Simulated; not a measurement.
# SmN, LDA +U with spin-orbit coupling: a self-consistent calculation at fixed positions

Program: an electronic-structure code (development build), plane waves with its own PAW datasets. The cell is a known structure type with other elements put in, at an estimated volume. It was generated, and needn't be a real material.

## Input

Lengths are in Å, energies in eV and positions fractional. Keys for the starting density, mixing and convergence are left out.

```yaml
crystal:
  lattice:
    - [0.0, 2.45575551, 2.45575551]
    - [2.45575551, 0.0, 2.45575551]
    - [2.45575551, 2.45575551, 0.0]
  atoms:
    - { symbol: Sm, position: [0.0, 0.0, 0.0] }
    - { symbol: "N", position: [0.5, 0.5, 0.5] }
kpoints:
  mp_grid: { grid: [6, 6, 6], shift: [0.0, 0.0, 0.0] }
magnetization:
  noncollinear: true
  spin_orbit: true
scf:
  occupations: { method: fermi_dirac }
hamiltonian:
  pseudopotentials: { kind: paw_fr }
  xc: lda
  hubbard:
    projectors: all-electron-ortho-atomic
    sites: [{ species: Sm, l: f, u_eff: 7.07 }]
basis:
  ecutwfc: 420
```

## Result

- Free energy: -8427.6663 eV per cell, -4213.8332 eV per atom (its zero depends on the PAW datasets)
- Energy extrapolated to zero smearing: -8427.6151 eV per cell
- Valence electrons: 21
- k-points at the start of the run: 112 (the crystal's symmetry wasn't imposed)
- Spin: spinor wavefunctions, with every site's spin moment under 0.01 μB

Electrons near each atom are the smooth valence density's integral over a sphere (radii in Å: Sm 1.40, N 1.02). The spheres may overlap, only waves up to 11 Å⁻¹ are summed, and the values aren't ionic charges.

| Atom | Electrons |
|---|---|
| Sm 1 | 13.88 |
| N 2 | 4.80 |

Eigenvalues of the Hubbard occupation matrices (spin and orbital together):

- Sm 1 4f: 0.00 0.00 0.01 0.01 0.01 0.01 0.01 0.01 0.62 0.62 0.99 0.99 0.99 0.99

Long-wave Fourier components of the smooth valence density, as its integral over the cell times exp(-iG·r), in electrons:

| h k l | d, Å | Re | Im |
|---|---|---|---|
| 0 0 1 | 2.836 | 4.88 | 0.00 |
| 0 1 0 | 2.836 | 4.88 | 0.00 |
| 1 0 0 | 2.836 | 4.88 | 0.00 |
| 1 1 1 | 2.836 | 4.86 | 0.00 |
| 0 1 1 | 2.456 | 9.77 | 0.00 |
| 1 0 1 | 2.456 | 9.77 | 0.00 |
| 1 1 0 | 2.456 | 9.77 | 0.00 |
| 1 2 1 | 1.736 | 5.26 | 0.00 |
| 2 1 1 | 1.736 | 5.26 | 0.00 |
| 0 1 -1 | 1.736 | 5.26 | 0.00 |
| 1 0 -1 | 1.736 | 5.26 | 0.00 |
| 1 1 2 | 1.736 | 5.26 | 0.00 |
| 1 -1 0 | 1.736 | 5.26 | 0.00 |
| 0 1 2 | 1.481 | 1.56 | 0.00 |

A later search on this cell and these settings reached a state 2181 meV per atom lower, so the state above isn't the ground state. An open f shell has many self-consistent states, and a run often ends in a higher one.
